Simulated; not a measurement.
# Cs2FeF6Na, PBEsol: a self-consistent calculation at fixed positions

Program: an electronic-structure code (development build), plane waves with its own PAW datasets. The cell matches entry 1540079 of the Crystallography Open Database, at 1.030 times its volume per atom.

## Input

Lengths are in Å, energies in eV and positions fractional. Keys for the starting density, mixing and convergence are left out.

```yaml
crystal:
  lattice:
    - [0.0, 4.413377, 4.413377]
    - [4.413377, 0.0, 4.413377]
    - [4.413377, 4.413377, 0.0]
  atoms:
    - { symbol: Cs, position: [0.25, 0.25, 0.25] }
    - { symbol: Cs, position: [0.75, 0.75, 0.75] }
    - { symbol: Fe, position: [0.0, 0.0, 0.0] }
    - { symbol: F, position: [0.7769, 0.2231, 0.2231] }
    - { symbol: F, position: [0.2231, 0.7769, 0.2231] }
    - { symbol: F, position: [0.2231, 0.7769, 0.7769] }
    - { symbol: F, position: [0.7769, 0.2231, 0.7769] }
    - { symbol: F, position: [0.2231, 0.2231, 0.7769] }
    - { symbol: F, position: [0.7769, 0.7769, 0.2231] }
    - { symbol: Na, position: [0.5, 0.5, 0.5] }
kpoints:
  mp_grid: { grid: [4, 4, 4], shift: [0.0, 0.0, 0.0] }
magnetization:
  spin_polarized: false
scf:
  occupations: { method: fermi_dirac, width: 0.0941 }
  lower_state_search: "off"
hamiltonian:
  pseudopotentials: { kind: paw }
  xc: pbesol
basis:
  ecutwfc: 420
```

## Result

- Free energy: -21906.7787 eV per cell, -2190.6779 eV per atom (its zero depends on the PAW datasets)
- Energy extrapolated to zero smearing: -21906.6524 eV per cell
- Valence electrons: 85
- k-points at the start of the run: 8
- Spin: not polarised

Electrons near each atom are the smooth valence density's integral over a sphere (radii in Å: Cs 1.40, Fe 1.40, F 0.96, Na 1.40). The spheres may overlap, only waves up to 11 Å⁻¹ are summed, and the values aren't ionic charges.

| Atom | Electrons |
|---|---|
| Cs 1 | 6.70 |
| Cs 2 | 6.70 |
| Fe 3 | 16.03 |
| F 4 | 6.66 |
| F 5 | 6.66 |
| F 6 | 6.66 |
| F 7 | 6.66 |
| F 8 | 6.66 |
| F 9 | 6.66 |
| Na 10 | 8.23 |

Long-wave Fourier components of the smooth valence density, as the integral over the cell of the density times exp(-iG·r), in electrons:

| h k l | d, Å | Re | Im |
|---|---|---|---|
| 0 0 1 | 5.096 | 12.6 | 0.00 |
| 0 1 0 | 5.096 | 12.6 | 0.00 |
| 1 0 0 | 5.096 | 12.6 | 0.00 |
| 1 1 1 | 5.096 | 12.6 | 0.00 |
| 0 1 1 | 4.413 | 23.6 | 0.00 |
| 1 0 1 | 4.413 | 23.6 | 0.00 |
| 1 1 0 | 4.413 | 23.6 | 0.00 |
| 0 1 -1 | 3.121 | 14.7 | 0.00 |
| 1 0 -1 | 3.121 | 14.7 | 0.00 |
| 1 1 2 | 3.121 | 14.7 | 0.00 |
| 1 2 1 | 3.121 | 14.7 | 0.00 |
| 1 -1 0 | 3.121 | 14.7 | 0.00 |
| 2 1 1 | 3.121 | 14.7 | 0.00 |
| 0 1 2 | 2.661 | 2.60 | 0.00 |

This state isn't known to be the ground state. Spin polarisation was switched off, and a magnetic state may lie much lower.
